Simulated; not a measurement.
# Sc6Ru2C8, PBE: a self-consistent calculation at fixed positions

Program: an electronic-structure code (development build), plane waves with its own PAW datasets. The cell is disordered. It was generated, and needn't be a real material.

## Input

Lengths are in Å, energies in eV and positions fractional. Keys for the starting density, mixing and convergence are left out.

```yaml
crystal:
  lattice:
    - [5.677052, 0.044092, -0.016338]
    - [1.35882, 6.000222, 0.160191]
    - [0.328884, 0.053689, 5.500423]
  atoms:
    - { symbol: Sc, position: [0.249863, 0.425672, 0.38454] }
    - { symbol: Sc, position: [0.563411, 0.957486, 0.613604] }
    - { symbol: Sc, position: [0.686031, 0.523763, 0.486118] }
    - { symbol: Sc, position: [0.130889, 0.872966, 0.766785] }
    - { symbol: Sc, position: [0.675803, 0.16612, 0.993202] }
    - { symbol: Sc, position: [0.099157, 0.067741, 0.224877] }
    - { symbol: Ru, position: [0.489876, 0.818354, 0.062104] }
    - { symbol: Ru, position: [0.232082, 0.286541, 0.839801] }
    - { symbol: C, position: [0.339217, 0.784068, 0.413713] }
    - { symbol: C, position: [0.956568, 0.732951, 0.480084] }
    - { symbol: C, position: [0.540578, 0.489921, 0.131924] }
    - { symbol: C, position: [0.738015, 0.177723, 0.38844] }
    - { symbol: C, position: [0.852971, 0.473986, 0.843077] }
    - { symbol: C, position: [0.790004, 0.902937, 0.276673] }
    - { symbol: C, position: [0.963501, 0.664106, 0.181385] }
    - { symbol: C, position: [0.832732, 0.735775, 0.916031] }
kpoints:
  mp_grid: { grid: [3, 3, 4], shift: [0.5, 0.5, 0.0] }
magnetization:
  spin_polarized: false
scf:
  occupations: { method: fermi_dirac }
  lower_state_search: "off"
hamiltonian:
  pseudopotentials: { kind: paw }
  xc: pbe
basis:
  ecutwfc: 420
```

## Result

- Free energy: -26566.0250 eV per cell, -1660.3766 eV per atom (its zero depends on the PAW datasets)
- Energy extrapolated to zero smearing: -26565.8910 eV per cell
- Valence electrons: 130
- k-points at the start of the run: 19
- Spin: not polarised

Electrons near each atom are the smooth valence density's integral over a sphere (radii in Å: Sc 1.40, Ru 1.40, C 1.06). The spheres may overlap, only waves up to 11 Å⁻¹ are summed, and the values aren't ionic charges.

| Atom | Electrons |
|---|---|
| Sc 1 | 10.04 |
| Sc 2 | 10.32 |
| Sc 3 | 10.19 |
| Sc 4 | 10.08 |
| Sc 5 | 10.24 |
| Sc 6 | 10.24 |
| Ru 7 | 15.84 |
| Ru 8 | 15.23 |
| C 9 | 3.82 |
| C 10 | 3.92 |
| C 11 | 3.72 |
| C 12 | 3.79 |
| C 13 | 3.66 |
| C 14 | 4.12 |
| C 15 | 3.93 |
| C 16 | 4.04 |

Long-wave Fourier components of the smooth valence density, as its integral over the cell times exp(-iG·r), in electrons:

| h k l | d, Å | Re | Im |
|---|---|---|---|
| 0 1 0 | 5.988 | 9.53 | 4.79 |
| 1 0 0 | 5.521 | -8.88 | -3.55 |
| 0 0 1 | 5.498 | 7.69 | -2.78 |
| 1 1 0 | 4.612 | -10.6 | -5.08 |
| 0 1 1 | 4.126 | 14.9 | -1.33 |
| 1 0 1 | 3.991 | 1.88 | -0.41 |
| 0 1 -1 | 3.978 | 5.22 | -5.75 |
| 1 0 -1 | 3.807 | -8.88 | -3.76 |
| 1 -1 0 | 3.667 | 5.30 | 4.14 |
| 1 1 1 | 3.657 | -5.10 | -15.8 |
| 1 1 -1 | 3.421 | 0.36 | 6.28 |
| 1 -1 1 | 3.063 | 6.80 | 1.21 |
| 1 -1 -1 | 3.038 | -9.75 | 7.85 |
| 0 2 0 | 2.994 | -2.56 | 13.6 |

This state isn't known to be the ground state.
